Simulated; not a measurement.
# F4Cr10, PBEsol: a self-consistent calculation at fixed positions

Program: an electronic-structure code (development build), plane waves with its own PAW datasets. The cell is a known structure type with other elements put in, at an estimated volume. It was generated, and needn't be a real material.

## Input

Lengths are in Å, energies in eV and positions fractional. Keys for the starting density, mixing and convergence are left out.

```yaml
crystal:
  lattice:
    - [0.0, 4.160265, 2.699174]
    - [8.363594, 0.0, 2.699174]
    - [0.0, 4.160265, -2.699174]
  atoms:
    - { symbol: F, position: [0.99463, 0.34954, 0.34417] }
    - { symbol: F, position: [0.00537, 0.65046, 0.65583] }
    - { symbol: F, position: [0.59417, 0.15046, 0.24463] }
    - { symbol: F, position: [0.90583, 0.84954, 0.25537] }
    - { symbol: Cr, position: [0.12512, 0.38796, 0.04488] }
    - { symbol: Cr, position: [0.34308, 0.61204, 0.48692] }
    - { symbol: Cr, position: [0.76308, 0.11204, 0.90692] }
    - { symbol: Cr, position: [0.20512, 0.88796, 0.12488] }
    - { symbol: Cr, position: [0.23177, 0.22682, 0.40739] }
    - { symbol: Cr, position: [0.81943, 0.77318, 0.54141] }
    - { symbol: Cr, position: [0.70859, 0.27318, 0.43057] }
    - { symbol: Cr, position: [0.84261, 0.72682, 0.01823] }
    - { symbol: Cr, position: [0.8566, 0.5, 0.6434] }
    - { symbol: Cr, position: [0.6066, 0.0, 0.3934] }
kpoints:
  mp_grid: { grid: [4, 2, 4], shift: [0.0, 0.5, 0.0] }
magnetization:
  spin_polarized: false
scf:
  occupations: { method: methfessel_paxton, width: 0.2443 }
  lower_state_search: "off"
hamiltonian:
  pseudopotentials: { kind: paw }
  xc: pbesol
basis:
  ecutwfc: 420
```

## Result

- Free energy: -36644.7514 eV per cell, -2617.4822 eV per atom (its zero depends on the PAW datasets)
- Energy extrapolated to zero smearing: -36644.7335 eV per cell
- Valence electrons: 168
- k-points at the start of the run: 10
- Spin: not polarised

Electrons near each atom are the smooth valence density's integral over a sphere (radii in Å: F 0.96, Cr 1.40). The spheres may overlap, only waves up to 11 Å⁻¹ are summed, and the values aren't ionic charges.

| Atom | Electrons |
|---|---|
| F 1 | 7.78 |
| F 2 | 7.78 |
| F 3 | 7.78 |
| F 4 | 7.78 |
| Cr 5 | 15.05 |
| Cr 6 | 15.05 |
| Cr 7 | 15.05 |
| Cr 8 | 15.05 |
| Cr 9 | 15.94 |
| Cr 10 | 15.94 |
| Cr 11 | 15.94 |
| Cr 12 | 15.94 |
| Cr 13 | 15.81 |
| Cr 14 | 15.81 |

Long-wave Fourier components of the smooth valence density, as its integral over the cell times exp(-iG·r), in electrons:

| h k l | d, Å | Re | Im |
|---|---|---|---|
| 0 0 1 | 4.371 | -25.1 | -25.2 |
| 0 1 -1 | 4.371 | 25.2 | 25.1 |
| 1 0 0 | 4.371 | 25.2 | 25.1 |
| 1 1 0 | 4.371 | -25.1 | 25.2 |
| 0 2 0 | 4.182 | -20.7 | 0.00 |
| 1 1 1 | 3.725 | 8.72 | 0.00 |
| 1 -1 1 | 3.725 | 8.72 | 0.00 |
| 0 1 1 | 3.515 | -0.27 | -15.1 |
| 0 2 -1 | 3.515 | -15.1 | -0.27 |
| 1 2 0 | 3.515 | -0.27 | 15.1 |
| 1 -1 0 | 3.515 | -15.1 | -0.27 |
| 1 2 1 | 2.949 | 56.4 | 0.00 |
| 1 -2 1 | 2.949 | -56.4 | 0.00 |
| 0 2 1 | 2.691 | 24.7 | 20.8 |

This state isn't known to be the ground state.
